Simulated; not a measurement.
# NAuCa3, RPBE with spin-orbit coupling: a self-consistent calculation at fixed positions

Program: an electronic-structure code (development build), plane waves with its own PAW datasets. The cell matches entry 1510068 of the Crystallography Open Database, at 0.982 times its volume per atom.

## Input

Lengths are in Å, energies in eV and positions fractional. Keys for the starting density, mixing and convergence are left out.

```yaml
crystal:
  lattice:
    - [4.791739, 0.0, 0.0]
    - [0.0, 4.791739, 0.0]
    - [0.0, 0.0, 4.791739]
  atoms:
    - { symbol: "N", position: [0.5, 0.5, 0.5] }
    - { symbol: Au, position: [0.0, 0.0, 0.0] }
    - { symbol: Ca, position: [0.0, 0.5, 0.5] }
    - { symbol: Ca, position: [0.5, 0.0, 0.5] }
    - { symbol: Ca, position: [0.5, 0.5, 0.0] }
kpoints:
  mp_grid: { grid: [4, 4, 4], shift: [0.5, 0.5, 0.5] }
magnetization:
  noncollinear: true
  spin_orbit: true
scf:
  occupations: { method: fermi_dirac, width: 0.0167 }
hamiltonian:
  pseudopotentials: { kind: paw_fr }
  xc: rpbe
basis:
  ecutwfc: 420
```

## Result

- Free energy: -19053.7693 eV per cell, -3810.7539 eV per atom (its zero depends on the PAW datasets)
- Energy extrapolated to zero smearing: -19053.7653 eV per cell
- Valence electrons: 54
- k-points at the start of the run: 4
- Spin: spinor wavefunctions, with every site's spin moment under 0.01 μB

Electrons near each atom are the smooth valence density's integral over a sphere (radii in Å: N 1.02, Au 1.40, Ca 1.40). The spheres may overlap, only waves up to 11 Å⁻¹ are summed, and the values aren't ionic charges.

| Atom | Electrons |
|---|---|
| N 1 | 4.80 |
| Au 2 | 17.78 |
| Ca 3 | 8.56 |
| Ca 4 | 8.56 |
| Ca 5 | 8.56 |

Long-wave Fourier components of the smooth valence density, as its integral over the cell times exp(-iG·r), in electrons:

| h k l | d, Å | Re | Im |
|---|---|---|---|
| 0 0 1 | 4.792 | 3.46 | 0.00 |
| 0 1 0 | 4.792 | 3.46 | 0.00 |
| 1 0 0 | 4.792 | 3.46 | 0.00 |
| 0 1 1 | 3.388 | 10.7 | 0.00 |
| 0 1 -1 | 3.388 | 10.7 | 0.00 |
| 1 0 1 | 3.388 | 10.7 | 0.00 |
| 1 0 -1 | 3.388 | 10.7 | 0.00 |
| 1 1 0 | 3.388 | 10.7 | 0.00 |
| 1 -1 0 | 3.388 | 10.7 | 0.00 |
| 1 1 1 | 2.767 | 23.2 | 0.00 |
| 1 1 -1 | 2.767 | 23.2 | 0.00 |
| 1 -1 1 | 2.767 | 23.2 | 0.00 |
| 1 -1 -1 | 2.767 | 23.2 | 0.00 |
| 0 0 2 | 2.396 | 25.6 | 0.00 |

This state isn't known to be the ground state.
